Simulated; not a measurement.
# Ca4Pd2Ge6, r2SCAN: a self-consistent calculation at fixed positions

Program: an electronic-structure code (development build), plane waves with its own PAW datasets. The cell is disordered. It was generated, and needn't be a real material.

## Input

Lengths are in Å, energies in eV and positions fractional. Keys for the starting density, mixing and convergence are left out.

```yaml
crystal:
  lattice:
    - [7.122456, 0.175213, 0.053497]
    - [0.937243, 5.927119, -0.456539]
    - [-0.270558, 0.715935, 6.939574]
  atoms:
    - { symbol: Ca, position: [0.956679, 0.365083, 0.835827] }
    - { symbol: Ca, position: [0.98703, 0.564233, 0.319447] }
    - { symbol: Ca, position: [0.550204, 0.857685, 0.375009] }
    - { symbol: Ca, position: [0.517106, 0.400645, 0.118063] }
    - { symbol: Pd, position: [0.171847, 0.094689, 0.182189] }
    - { symbol: Pd, position: [0.815332, 0.968247, 0.04735] }
    - { symbol: Ge, position: [0.222023, 0.768537, 0.602364] }
    - { symbol: Ge, position: [0.763622, 0.227406, 0.473558] }
    - { symbol: Ge, position: [0.450507, 0.941799, 0.920024] }
    - { symbol: Ge, position: [0.169452, 0.718508, 0.970495] }
    - { symbol: Ge, position: [0.85839, 0.838001, 0.674495] }
    - { symbol: Ge, position: [0.554888, 0.534709, 0.707535] }
kpoints:
  mp_grid: { grid: [3, 3, 3], shift: [0.5, 0.0, 0.0] }
magnetization:
  spin_polarized: false
scf:
  occupations: { method: fermi_dirac }
  lower_state_search: "off"
hamiltonian:
  pseudopotentials: { kind: paw }
  xc: r2scan
basis:
  ecutwfc: 500
```

## Result

- Free energy: -47077.5784 eV per cell, -3923.1315 eV per atom (its zero depends on the PAW datasets)
- Energy extrapolated to zero smearing: -47077.4749 eV per cell
- Valence electrons: 160
- k-points at the start of the run: 14
- Spin: not polarised

Electrons near each atom are the smooth valence density's integral over a sphere (radii in Å: Ca 1.40, Pd 1.40, Ge 1.40). The spheres may overlap, only waves up to 11 Å⁻¹ are summed, and the values aren't ionic charges.

| Atom | Electrons |
|---|---|
| Ca 1 | 8.42 |
| Ca 2 | 8.46 |
| Ca 3 | 8.48 |
| Ca 4 | 8.44 |
| Pd 5 | 17.16 |
| Pd 6 | 17.22 |
| Ge 7 | 12.88 |
| Ge 8 | 12.84 |
| Ge 9 | 12.73 |
| Ge 10 | 12.94 |
| Ge 11 | 12.87 |
| Ge 12 | 12.83 |

Long-wave Fourier components of the smooth valence density, as its integral over the cell times exp(-iG·r), in electrons:

| h k l | d, Å | Re | Im |
|---|---|---|---|
| 1 0 0 | 7.005 | 7.83 | 6.57 |
| 0 0 1 | 6.977 | 15.3 | 5.81 |
| 0 1 0 | 5.919 | 21.3 | 22.8 |
| 1 0 -1 | 5.027 | 8.06 | -7.50 |
| 1 1 0 | 4.985 | 21.1 | 1.45 |
| 1 0 1 | 4.864 | -5.13 | -19.9 |
| 0 1 1 | 4.570 | -6.13 | -13.1 |
| 0 1 -1 | 4.458 | 38.6 | 13.0 |
| 1 -1 0 | 4.167 | -10.0 | 1.03 |
| 1 1 -1 | 4.060 | -4.52 | -6.83 |
| 1 1 1 | 4.052 | -11.8 | 17.1 |
| 1 -1 -1 | 3.637 | 10.2 | 7.77 |
| 1 -1 1 | 3.520 | 6.75 | -3.62 |
| 2 0 0 | 3.503 | -4.78 | -3.14 |

This state isn't known to be the ground state.
